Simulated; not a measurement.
# Mg4Si4Ce2, PBE: a self-consistent calculation at fixed positions

Program: an electronic-structure code (development build), plane waves with its own PAW datasets. The cell matches entry 1528260 of the Crystallography Open Database, at 0.979 times its volume per atom.

## Input

Lengths are in Å, energies in eV and positions fractional. Keys for the starting density, mixing and convergence are left out.

```yaml
crystal:
  lattice:
    - [4.21969591, 4.21969591, 0.0]
    - [4.21969591, -4.21969591, 0.0]
    - [0.0, 0.0, 5.7238934]
  atoms:
    - { symbol: Mg, position: [0.25, 0.75, 0.5] }
    - { symbol: Mg, position: [0.75, 0.25, 0.5] }
    - { symbol: Mg, position: [0.25, 0.25, 0.5] }
    - { symbol: Mg, position: [0.75, 0.75, 0.5] }
    - { symbol: Si, position: [0.0, 0.5, 0.24] }
    - { symbol: Si, position: [0.5, 0.0, 0.24] }
    - { symbol: Si, position: [0.0, 0.5, 0.76] }
    - { symbol: Si, position: [0.5, 0.0, 0.76] }
    - { symbol: Ce, position: [0.0, 0.0, 0.0] }
    - { symbol: Ce, position: [0.5, 0.5, 0.0] }
kpoints:
  mp_grid: { grid: [3, 3, 3], shift: [0.5, 0.5, 0.0] }
magnetization:
  spin_polarized: true
scf:
  occupations: { method: fermi_dirac, width: 0.0269 }
hamiltonian:
  pseudopotentials: { kind: paw }
  xc: pbe
basis:
  ecutwfc: 420
```

## Result

- Free energy: -23392.5302 eV per cell, -2339.2530 eV per atom (its zero depends on the PAW datasets)
- Energy extrapolated to zero smearing: -23392.5156 eV per cell
- Valence electrons: 80
- k-points at the start of the run: 6
- Spin: collinear
- Total spin moment of the cell: about 1.7 μB

Electrons near each atom are the smooth valence density's integral over a sphere (radii in Å: Mg 1.40, Si 1.40, Ce 1.40). The spheres may overlap, only waves up to 11 Å⁻¹ are summed, and the values aren't ionic charges. The spin moments are the program's own, from other spheres that don't overlap.

| Atom | Electrons | Spin moment, μB |
|---|---|---|
| Mg 1 | 9.26 | 0.00 |
| Mg 2 | 9.26 | 0.00 |
| Mg 3 | 9.26 | 0.00 |
| Mg 4 | 9.26 | 0.00 |
| Si 5 | 3.37 | -0.01 |
| Si 6 | 3.37 | -0.01 |
| Si 7 | 3.37 | -0.01 |
| Si 8 | 3.37 | -0.01 |
| Ce 9 | 9.26 | 0.76 |
| Ce 10 | 9.26 | 0.76 |

Long-wave Fourier components of the smooth valence density, as its integral over the cell times exp(-iG·r), in electrons:

| h k l | d, Å | Re | Im |
|---|---|---|---|
| 0 0 1 | 5.724 | -16.8 | 0.00 |
| 1 1 0 | 4.220 | 5.49 | 0.00 |
| 1 -1 0 | 4.220 | 5.49 | 0.00 |
| 1 1 1 | 3.397 | 10.7 | 0.00 |
| 1 1 -1 | 3.397 | 10.7 | 0.00 |
| 1 -1 1 | 3.397 | 10.7 | 0.00 |
| 1 -1 -1 | 3.397 | 10.7 | 0.00 |
| 0 2 0 | 2.984 | -15.3 | 0.00 |
| 2 0 0 | 2.984 | -15.3 | 0.00 |
| 0 0 2 | 2.862 | 32.1 | 0.00 |
| 0 2 1 | 2.646 | 34.0 | 0.00 |
| 0 2 -1 | 2.646 | 34.0 | 0.00 |
| 2 0 1 | 2.646 | 34.0 | 0.00 |
| 2 0 -1 | 2.646 | 34.0 | 0.00 |

This state isn't known to be the ground state. An open f shell has many self-consistent states, and a run often ends in a higher one.
